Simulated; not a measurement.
# Ca2Cl2F, a composed functional: a self-consistent calculation at fixed positions

Program: an electronic-structure code (development build), plane waves with its own PAW datasets. The cell is a crystal's, with a point defect. It was generated, and needn't be a real material.

## Input

Lengths are in Å, energies in eV and positions fractional. Keys for the starting density, mixing and convergence are left out.

```yaml
crystal:
  lattice:
    - [4.013319, 0.014557, -0.01883]
    - [0.014557, 3.994064, -0.002284]
    - [-0.032969, -0.003999, 6.964324]
  atoms:
    - { symbol: Ca, position: [0.216033, 0.250966, 0.196591] }
    - { symbol: Ca, position: [0.746263, 0.789755, 0.830617] }
    - { symbol: Cl, position: [0.200436, 0.229248, 0.645741] }
    - { symbol: Cl, position: [0.712834, 0.743886, 0.343204] }
    - { symbol: F, position: [0.766805, 0.269371, 0.007558] }
kpoints:
  mp_grid: { grid: [3, 3, 2], shift: [0, 0, 0] }
magnetization:
  spin_polarized: false
scf:
  occupations: { method: fermi_dirac }
hamiltonian:
  pseudopotentials: { kind: paw }
  xc: { exchange: pbe, correlation: pbe, exx: { coeff: 0.449 } }
basis:
  ecutwfc: 420
```

## Result

The hybrid ran on the mesh above. Its free energy and density were then corrected to a 5×5×3 mesh, by adding the change that a PBE run showed between the two meshes.

- Free energy: -6617.4267 eV per cell, -1323.4853 eV per atom (its zero depends on the PAW datasets)
- Valence electrons: 41
- k-points at the start of the run: 10
- Spin: not polarised

Electrons near each atom are the smooth valence density's integral over a sphere (radii in Å: Ca 1.40, Cl 1.28, F 0.96). The spheres may overlap, only waves up to 11 Å⁻¹ are summed, and the values aren't ionic charges.

| Atom | Electrons |
|---|---|
| Ca 1 | 8.33 |
| Ca 2 | 8.32 |
| Cl 3 | 6.26 |
| Cl 4 | 6.26 |
| F 5 | 6.80 |

Long-wave Fourier components of the smooth valence density, as its integral over the cell times exp(-iG·r), in electrons:

| h k l | d, Å | Re | Im |
|---|---|---|---|
| 0 0 1 | 6.964 | 6.51 | -1.15 |
| 1 0 0 | 4.013 | 2.34 | 6.29 |
| 0 1 0 | 3.994 | 1.36 | -6.22 |
| 1 0 -1 | 3.491 | 4.88 | 6.53 |
| 0 0 2 | 3.482 | -4.92 | 0.66 |
| 0 1 -1 | 3.466 | 4.24 | -6.69 |
| 1 0 1 | 3.463 | -3.38 | 7.48 |
| 0 1 1 | 3.463 | -4.68 | -2.66 |
| 1 1 0 | 2.841 | -11.1 | -3.41 |
| 1 -1 0 | 2.821 | 11.1 | 3.71 |
| 1 0 -2 | 2.642 | 11.8 | 8.15 |
| 1 1 -1 | 2.638 | 5.86 | -0.20 |
| 0 1 -2 | 2.626 | 11.7 | -4.73 |
| 1 1 1 | 2.624 | 2.48 | 0.57 |

This state isn't known to be the ground state.
